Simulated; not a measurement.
# KAs3SiO6Br, r2SCAN: a self-consistent calculation at fixed positions

Program: an electronic-structure code (development build), plane waves with its own PAW datasets. The cell is a crystal's, with a point defect. It was generated, and needn't be a real material.

## Input

Lengths are in Å, energies in eV and positions fractional. Keys for the starting density, mixing and convergence are left out.

```yaml
crystal:
  lattice:
    - [5.187291, -0.078286, 0.056158]
    - [-2.661443, 4.56122, 0.130236]
    - [0.095662, 0.3114, 8.75397]
  atoms:
    - { symbol: K, position: [0.000828, 0.004912, 0.507012] }
    - { symbol: As, position: [0.340587, 0.686283, 0.205579] }
    - { symbol: As, position: [0.655795, 0.33359, 0.210076] }
    - { symbol: Si, position: [0.331104, 0.672905, 0.792986] }
    - { symbol: As, position: [0.663606, 0.334246, 0.783271] }
    - { symbol: O, position: [0.508147, 0.993899, 0.330311] }
    - { symbol: O, position: [0.517884, 0.501977, 0.318836] }
    - { symbol: O, position: [0.997664, 0.515818, 0.32094] }
    - { symbol: O, position: [0.987717, 0.480141, 0.675334] }
    - { symbol: O, position: [0.497456, 0.507891, 0.677747] }
    - { symbol: O, position: [0.505627, 0.994757, 0.684033] }
    - { symbol: Br, position: [0.99916, 0.004778, 0.990281] }
kpoints:
  mp_grid: { grid: [4, 4, 2], shift: [0.0, 0.5, 0.0] }
magnetization:
  spin_polarized: false
scf:
  occupations: { method: fermi_dirac }
  lower_state_search: "off"
hamiltonian:
  pseudopotentials: { kind: paw }
  xc: r2scan
total_charge: 1
basis:
  ecutwfc: 500
```

## Result

- Free energy: -22985.6018 eV per cell, -1915.4668 eV per atom (its zero depends on the PAW datasets)
- Energy extrapolated to zero smearing: -22985.5558 eV per cell
- Valence electrons: 100
- k-points at the start of the run: 16
- Spin: not polarised

Electrons near each atom are the smooth valence density's integral over a sphere (radii in Å: K 1.40, As 1.40, Si 1.40, O 0.95, Br 1.40). The spheres may overlap, only waves up to 11 Å⁻¹ are summed, and the values aren't ionic charges.

| Atom | Electrons |
|---|---|
| K 1 | 7.79 |
| As 2 | 14.77 |
| As 3 | 15.19 |
| Si 4 | 4.21 |
| As 5 | 15.39 |
| O 6 | 5.75 |
| O 7 | 5.79 |
| O 8 | 5.76 |
| O 9 | 5.80 |
| O 10 | 5.73 |
| O 11 | 5.80 |
| Br 12 | 5.90 |

Long-wave Fourier components of the smooth valence density, as its integral over the cell times exp(-iG·r), in electrons:

| h k l | d, Å | Re | Im |
|---|---|---|---|
| 0 0 1 | 8.736 | -6.13 | -9.31 |
| 1 -1 0 | 4.557 | -18.1 | -9.22 |
| 0 1 0 | 4.512 | -16.9 | -7.80 |
| 1 0 0 | 4.436 | -19.5 | 9.91 |
| 0 0 2 | 4.368 | -40.9 | -6.02 |
| 0 1 1 | 4.130 | 8.02 | 2.83 |
| 1 -1 -1 | 4.066 | -8.06 | -7.21 |
| 1 0 1 | 4.046 | -10.4 | 6.78 |
| 1 -1 1 | 4.015 | 4.28 | 3.24 |
| 0 1 -1 | 3.898 | -11.5 | -5.84 |
| 1 0 -1 | 3.870 | 5.31 | -4.85 |
| 0 1 2 | 3.256 | 31.0 | 9.45 |
| 1 0 2 | 3.201 | 25.1 | -5.37 |
| 1 -1 -2 | 3.178 | 22.9 | 5.93 |

This state isn't known to be the ground state.
